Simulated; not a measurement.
# MgAlF5, r2SCAN: a self-consistent calculation at fixed positions

Program: an electronic-structure code (development build), plane waves with its own PAW datasets. The cell is strained, with displaced atoms. It was generated, and needn't be a real material.

## Input

Lengths are in Å, energies in eV and positions fractional. Keys for the starting density, mixing and convergence are left out.

```yaml
crystal:
  lattice:
    - [-0.005337, 0.024982, 3.567041]
    - [3.544883, -3.010411, 1.756459]
    - [3.506058, 2.95799, -1.767407]
  atoms:
    - { symbol: Mg, position: [0.959602, 0.019266, 0.969403] }
    - { symbol: Al, position: [0.963822, 0.510169, 0.448016] }
    - { symbol: F, position: [0.00203, 0.718568, 0.699841] }
    - { symbol: F, position: [0.972923, 0.232887, 0.283551] }
    - { symbol: F, position: [0.477292, 0.507356, 0.520941] }
    - { symbol: F, position: [0.69722, 0.797061, 0.236914] }
    - { symbol: F, position: [0.306173, 0.200765, 0.822565] }
kpoints:
  mp_grid: { grid: [6, 4, 4], shift: [0.5, 0.0, 0.5] }
magnetization:
  spin_polarized: false
scf:
  occupations: { method: methfessel_paxton, width: 0.105 }
  lower_state_search: "off"
hamiltonian:
  pseudopotentials: { kind: paw }
  xc: r2scan
basis:
  ecutwfc: 500
```

## Result

- Free energy: -6525.3723 eV per cell, -932.1960 eV per atom (its zero depends on the PAW datasets)
- Energy extrapolated to zero smearing: -6525.3723 eV per cell
- Valence electrons: 48
- k-points at the start of the run: 48
- Spin: not polarised

Electrons near each atom are the smooth valence density's integral over a sphere (radii in Å: Mg 1.40, Al 1.40, F 0.96). The spheres may overlap, only waves up to 11 Å⁻¹ are summed, and the values aren't ionic charges.

| Atom | Electrons |
|---|---|
| Mg 1 | 9.43 |
| Al 2 | 7.29 |
| F 3 | 6.90 |
| F 4 | 6.89 |
| F 5 | 6.88 |
| F 6 | 6.92 |
| F 7 | 6.81 |

Long-wave Fourier components of the smooth valence density, as its integral over the cell times exp(-iG·r), in electrons:

| h k l | d, Å | Re | Im |
|---|---|---|---|
| 0 1 0 | 4.600 | 3.70 | -0.65 |
| 0 0 1 | 4.533 | 0.48 | 1.28 |
| 0 1 1 | 3.525 | 14.5 | -4.81 |
| 1 0 -1 | 3.186 | -3.09 | -0.08 |
| 1 1 0 | 3.179 | 1.36 | 1.61 |
| 1 0 0 | 3.084 | 9.14 | 2.02 |
| 1 1 -1 | 3.046 | 10.1 | -0.35 |
| 0 1 -1 | 2.996 | 14.3 | -2.67 |
| 1 -1 -1 | 2.333 | -10.2 | 0.25 |
| 1 2 0 | 2.311 | -9.36 | -3.75 |
| 1 1 1 | 2.310 | -10.2 | 0.19 |
| 0 2 0 | 2.300 | -5.73 | -4.89 |
| 1 0 -2 | 2.299 | -7.27 | -3.16 |
| 0 0 2 | 2.267 | -4.98 | 3.29 |

This state isn't known to be the ground state.
